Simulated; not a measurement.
# Ho2Cs2Se6Zn2, r2SCAN +U: a self-consistent calculation at fixed positions

Program: an electronic-structure code (development build), plane waves with its own PAW datasets. The cell is a slab in vacuum. It was generated, and needn't be a real material.

## Input

Lengths are in Å, energies in eV and positions fractional. Keys for the starting density, mixing and convergence are left out.

```yaml
crystal:
  lattice:
    - [10.976997, 0.0, 0.0]
    - [-0.064847, -8.175338, 0.0]
    - [0.0, 0.0, 20.72119787]
  atoms:
    - { symbol: Ho, position: [0.017049, 0.079169, 0.53780475] }
    - { symbol: Ho, position: [0.493609, 0.082998, 0.52964996] }
    - { symbol: Cs, position: [0.753338, 0.557223, 0.48750242] }
    - { symbol: Cs, position: [0.256071, 0.585242, 0.58979206] }
    - { symbol: Se, position: [0.936994, 0.246016, 0.41020795] }
    - { symbol: Se, position: [0.446818, 0.807739, 0.46014499] }
    - { symbol: Se, position: [0.058784, 0.797742, 0.46173739] }
    - { symbol: Se, position: [0.556812, 0.226909, 0.41227851] }
    - { symbol: Se, position: [0.755032, 0.002654, 0.55567501] }
    - { symbol: Se, position: [0.240818, 0.201978, 0.5249755] }
    - { symbol: Zn, position: [0.740869, 0.114963, 0.43266262] }
    - { symbol: Zn, position: [0.251839, 0.951323, 0.43628246] }
kpoints:
  mp_grid: { grid: [2, 3, 1], shift: [0.0, 0.0, 0.0] }
magnetization:
  spin_polarized: false
scf:
  occupations: { method: fermi_dirac }
hamiltonian:
  pseudopotentials: { kind: paw }
  xc: r2scan
  hubbard:
    projectors: all-electron-ortho-atomic
    sites: [{ species: Ho, l: f, u_eff: 4.88 }]
efield:
  axis: 3
  dipole_correction: true
basis:
  ecutwfc: 500
```

## Result

- Free energy: -73556.1338 eV per cell, -6129.6778 eV per atom (its zero depends on the PAW datasets)
- Energy extrapolated to zero smearing: -73556.0284 eV per cell
- Valence electrons: 180
- k-points at the start of the run: 4
- Spin: not polarised

Electrons near each atom are the smooth valence density's integral over a sphere (radii in Å: Ho 1.40, Cs 1.40, Se 1.40, Zn 1.40). The spheres may overlap, only waves up to 11 Å⁻¹ are summed, and the values aren't ionic charges.

| Atom | Electrons |
|---|---|
| Ho 1 | 18.76 |
| Ho 2 | 18.77 |
| Cs 3 | 6.68 |
| Cs 4 | 6.67 |
| Se 5 | 14.89 |
| Se 6 | 15.00 |
| Se 7 | 14.96 |
| Se 8 | 15.04 |
| Se 9 | 15.00 |
| Se 10 | 15.10 |
| Zn 11 | 11.24 |
| Zn 12 | 10.95 |

Eigenvalues of the Hubbard occupation matrices (for one spin):

- Ho 1 4f: 0.02 0.17 1.00 1.00 1.00 1.00 1.00
- Ho 2 4f: 0.01 0.17 1.00 1.00 1.00 1.00 1.00

Long-wave Fourier components of the smooth valence density, as its integral over the cell times exp(-iG·r), in electrons:

| h k l | d, Å | Re | Im |
|---|---|---|---|
| 0 0 1 | 20.721 | -167 | -13.8 |
| 1 0 0 | 10.977 | -0.02 | -2.02 |
| 0 0 2 | 10.361 | 131 | 22.5 |
| 1 0 1 | 9.700 | 6.24 | 4.64 |
| 1 0 -1 | 9.700 | -5.88 | 1.57 |
| 0 1 0 | 8.175 | 71.8 | -32.8 |
| 0 1 1 | 7.605 | -74.5 | 27.4 |
| 0 1 -1 | 7.605 | -62.0 | 29.3 |
| 1 0 2 | 7.534 | -9.69 | -9.02 |
| 1 0 -2 | 7.534 | 8.49 | -3.13 |
| 0 0 3 | 6.907 | -83.4 | -23.0 |
| 1 -1 0 | 6.582 | -19.0 | 3.02 |
| 1 1 0 | 6.532 | 14.6 | 3.16 |
| 0 1 2 | 6.418 | 65.3 | -16.7 |

This state isn't known to be the ground state.
